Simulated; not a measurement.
# Pt3Cr3As3, a composed functional: a self-consistent calculation at fixed positions

Program: an electronic-structure code (development build), plane waves with its own PAW datasets. The cell is a known structure type with other elements put in, at an estimated volume. It was generated, and needn't be a real material.

## Input

Lengths are in Å, energies in eV and positions fractional. Keys for the starting density, mixing and convergence are left out.

```yaml
crystal:
  lattice:
    - [6.434487, 0.0, 0.0]
    - [-3.217244, 5.572433, 0.0]
    - [0.0, 0.0, 3.747404]
  atoms:
    - { symbol: Pt, position: [0.261, 0.0, 0.0] }
    - { symbol: Pt, position: [0.739, 0.739, 0.0] }
    - { symbol: Pt, position: [0.0, 0.261, 0.0] }
    - { symbol: Cr, position: [0.588, 0.0, 0.5] }
    - { symbol: Cr, position: [0.412, 0.412, 0.5] }
    - { symbol: Cr, position: [0.0, 0.588, 0.5] }
    - { symbol: As, position: [0.0, 0.0, 0.5] }
    - { symbol: As, position: [0.3333, 0.6667, 0.0] }
    - { symbol: As, position: [0.6667, 0.3333, 0.0] }
kpoints:
  mp_grid: { grid: [3, 3, 5], shift: [0.0, 0.0, 0.0] }
magnetization:
  spin_polarized: false
scf:
  occupations: { method: methfessel_paxton, width: 0.0269 }
  lower_state_search: "off"
hamiltonian:
  pseudopotentials: { kind: paw }
  xc: { exchange: { b88: 0.17, rpbe: 0.83 }, correlation: pbe }
basis:
  ecutwfc: 420
```

## Result

- Free energy: -62358.2208 eV per cell, -6928.6912 eV per atom (its zero depends on the PAW datasets)
- Energy extrapolated to zero smearing: -62358.2207 eV per cell
- Valence electrons: 141
- k-points at the start of the run: 12
- Spin: not polarised

Electrons near each atom are the smooth valence density's integral over a sphere (radii in Å: Pt 1.40, Cr 1.40, As 1.40). The spheres may overlap, only waves up to 11 Å⁻¹ are summed, and the values aren't ionic charges.

| Atom | Electrons |
|---|---|
| Pt 1 | 17.31 |
| Pt 2 | 17.31 |
| Pt 3 | 17.31 |
| Cr 4 | 13.23 |
| Cr 5 | 13.23 |
| Cr 6 | 13.23 |
| As 7 | 14.68 |
| As 8 | 14.62 |
| As 9 | 14.62 |

Long-wave Fourier components of the smooth valence density, as its integral over the cell times exp(-iG·r), in electrons:

| h k l | d, Å | Re | Im |
|---|---|---|---|
| 0 1 0 | 5.572 | 4.63 | 0.00 |
| 1 0 0 | 5.572 | 4.63 | 0.00 |
| 1 -1 0 | 5.572 | 4.61 | 0.00 |
| 0 0 1 | 3.747 | 18.0 | 0.00 |
| 1 1 0 | 3.217 | 6.00 | -5.59 |
| 1 -2 0 | 3.217 | 6.00 | -5.59 |
| 2 -1 0 | 3.217 | 6.00 | 5.59 |
| 0 1 1 | 3.110 | -4.13 | 0.00 |
| 0 1 -1 | 3.110 | -4.13 | 0.00 |
| 1 0 1 | 3.110 | -4.13 | 0.00 |
| 1 0 -1 | 3.110 | -4.13 | 0.00 |
| 1 -1 1 | 3.110 | -4.14 | 0.00 |
| 1 -1 -1 | 3.110 | -4.14 | 0.00 |
| 0 2 0 | 2.786 | 6.93 | 0.00 |

This state isn't known to be the ground state.
